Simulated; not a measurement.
# La2NbTeO6, a composed functional: a self-consistent calculation at fixed positions

Program: an electronic-structure code (development build), plane waves with its own PAW datasets. The cell is a known structure type with other elements put in, at an estimated volume. It was generated, and needn't be a real material.

## Input

Lengths are in Å, energies in eV and positions fractional. Keys for the starting density, mixing and convergence are left out.

```yaml
crystal:
  lattice:
    - [5.776524, 0.0, 0.0]
    - [-2.888262, 5.002624, 0.0]
    - [-2.888262, 1.667541, 5.155168]
  atoms:
    - { symbol: La, position: [0.29, 0.71, 0.87] }
    - { symbol: La, position: [0.76, 0.24, 0.28] }
    - { symbol: Nb, position: [0.993, 0.007, 0.979] }
    - { symbol: Te, position: [0.5, 0.5, 0.5] }
    - { symbol: O, position: [0.126, 0.278, 0.231] }
    - { symbol: O, position: [0.722, 0.617, 0.231] }
    - { symbol: O, position: [0.383, 0.874, 0.231] }
    - { symbol: O, position: [0.228, 0.386, 0.728] }
    - { symbol: O, position: [0.614, 0.114, 0.728] }
    - { symbol: O, position: [0.886, 0.772, 0.728] }
kpoints:
  mp_grid: { grid: [4, 4, 4], shift: [0.0, 0.0, 0.5] }
magnetization:
  spin_polarized: false
scf:
  occupations: { method: gaussian, width: 0.0538 }
  lower_state_search: "off"
hamiltonian:
  pseudopotentials: { kind: paw }
  xc:
    exchange: { pbe: { weight: 1.0, kappa: 0.807, mu: 0.1922 } }
    correlation: pbe
basis:
  ecutwfc: 420
```

## Result

- Free energy: -27331.9211 eV per cell, -2733.1921 eV per atom (its zero depends on the PAW datasets)
- Energy extrapolated to zero smearing: -27331.9151 eV per cell
- Valence electrons: 87
- k-points at the start of the run: 12
- Spin: not polarised

Electrons near each atom are the smooth valence density's integral over a sphere (radii in Å: La 1.40, Nb 1.40, Te 1.40, O 0.95). The spheres may overlap, only waves up to 11 Å⁻¹ are summed, and the values aren't ionic charges.

| Atom | Electrons |
|---|---|
| La 1 | 8.52 |
| La 2 | 8.54 |
| Nb 3 | 11.27 |
| Te 4 | 14.06 |
| O 5 | 5.70 |
| O 6 | 5.70 |
| O 7 | 5.70 |
| O 8 | 5.67 |
| O 9 | 5.67 |
| O 10 | 5.67 |

Long-wave Fourier components of the smooth valence density, as its integral over the cell times exp(-iG·r), in electrons:

| h k l | d, Å | Re | Im |
|---|---|---|---|
| 0 0 1 | 5.155 | 0.66 | -0.59 |
| 0 1 0 | 4.760 | -4.42 | -0.19 |
| 1 -1 -1 | 4.760 | -4.42 | -0.19 |
| 1 0 0 | 4.760 | -4.42 | 0.19 |
| 0 1 1 | 4.200 | 12.3 | 7.00 |
| 1 0 -1 | 4.200 | 12.3 | -7.00 |
| 1 -1 0 | 4.200 | 12.3 | 7.00 |
| 0 1 -1 | 3.059 | 19.2 | 2.29 |
| 1 0 1 | 3.059 | 19.2 | -2.29 |
| 1 -1 -2 | 3.059 | 19.2 | 2.29 |
| 1 -2 -1 | 2.888 | 10.6 | 0.30 |
| 1 1 0 | 2.888 | 10.6 | 0.30 |
| 2 -1 -1 | 2.888 | 10.6 | -0.30 |
| 0 1 2 | 2.631 | -4.27 | 3.16 |

This state isn't known to be the ground state.
